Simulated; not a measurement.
# Cl6Al2In4Na2Pd2, revPBE: a self-consistent calculation at fixed positions

Program: an electronic-structure code (development build), plane waves with its own PAW datasets. The cell is a stack of two films. It was generated, and needn't be a real material.

## Input

Lengths are in Å, energies in eV and positions fractional. Keys for the starting density, mixing and convergence are left out.

```yaml
crystal:
  lattice:
    - [5.270167, -0.135003, -0.026175]
    - [-2.516138, -4.707199, 0.014192]
    - [-0.069165, -0.0034, 14.585861]
  atoms:
    - { symbol: Cl, position: [0.952935, 0.34428, 0.367492] }
    - { symbol: Cl, position: [0.319785, 0.723053, 0.146952] }
    - { symbol: Cl, position: [0.66665, 0.338745, 0.138319] }
    - { symbol: Cl, position: [0.303368, 0.984998, 0.368647] }
    - { symbol: Cl, position: [0.977573, 0.995503, 0.142278] }
    - { symbol: Cl, position: [0.686521, 0.722643, 0.370656] }
    - { symbol: Al, position: [0.640347, 0.020238, 0.261293] }
    - { symbol: Al, position: [0.986826, 0.681164, 0.263498] }
    - { symbol: In, position: [0.45603, 0.280822, 0.617172] }
    - { symbol: In, position: [0.122061, 0.610982, 0.83867] }
    - { symbol: In, position: [0.785912, 0.937946, 0.733828] }
    - { symbol: In, position: [0.469461, 0.285025, 0.954741] }
    - { symbol: Na, position: [0.807998, 0.935842, 0.568792] }
    - { symbol: Na, position: [0.460251, 0.263459, 0.78475] }
    - { symbol: Pd, position: [0.129866, 0.5954, 0.677867] }
    - { symbol: Pd, position: [0.792122, 0.925459, 0.898033] }
kpoints:
  mp_grid: { grid: [4, 4, 2], shift: [0.5, 0.0, 0.0] }
magnetization:
  spin_polarized: false
scf:
  occupations: { method: fermi_dirac, width: 0.0124 }
  lower_state_search: "off"
hamiltonian:
  pseudopotentials: { kind: paw }
  xc: revpbe
basis:
  ecutwfc: 420
```

## Result

- Free energy: -46926.3320 eV per cell, -2932.8957 eV per atom (its zero depends on the PAW datasets)
- Energy extrapolated to zero smearing: -46926.3290 eV per cell
- Valence electrons: 154
- k-points at the start of the run: 16
- Spin: not polarised

Electrons near each atom are the smooth valence density's integral over a sphere (radii in Å: Cl 1.28, Al 1.40, In 1.40, Na 1.40, Pd 1.40). The spheres may overlap, only waves up to 11 Å⁻¹ are summed, and the values aren't ionic charges.

| Atom | Electrons |
|---|---|
| Cl 1 | 6.32 |
| Cl 2 | 6.28 |
| Cl 3 | 6.27 |
| Cl 4 | 6.33 |
| Cl 5 | 6.25 |
| Cl 6 | 6.34 |
| Al 7 | 2.25 |
| Al 8 | 2.30 |
| In 9 | 11.41 |
| In 10 | 11.53 |
| In 11 | 11.59 |
| In 12 | 11.33 |
| Na 13 | 8.40 |
| Na 14 | 8.57 |
| Pd 15 | 17.25 |
| Pd 16 | 17.21 |

Long-wave Fourier components of the smooth valence density, as its integral over the cell times exp(-iG·r), in electrons:

| h k l | d, Å | Re | Im |
|---|---|---|---|
| 0 0 1 | 14.585 | 6.99 | 37.7 |
| 0 0 2 | 7.293 | -23.1 | 3.75 |
| 0 0 3 | 4.862 | 7.31 | 5.37 |
| 0 1 0 | 4.770 | 8.65 | 4.48 |
| 1 0 0 | 4.711 | 1.55 | 10.0 |
| 0 1 1 | 4.535 | 1.24 | -5.32 |
| 0 1 -1 | 4.533 | 6.40 | 0.59 |
| 1 -1 0 | 4.514 | 3.47 | 1.73 |
| 1 0 -1 | 4.494 | -5.46 | 1.54 |
| 1 0 1 | 4.472 | -3.81 | 7.17 |
| 1 -1 -1 | 4.323 | 10.4 | -4.53 |
| 1 -1 1 | 4.302 | -1.45 | 0.12 |
| 0 1 2 | 3.994 | 3.26 | -2.37 |
| 0 1 -2 | 3.990 | 11.4 | -18.6 |

This state isn't known to be the ground state.
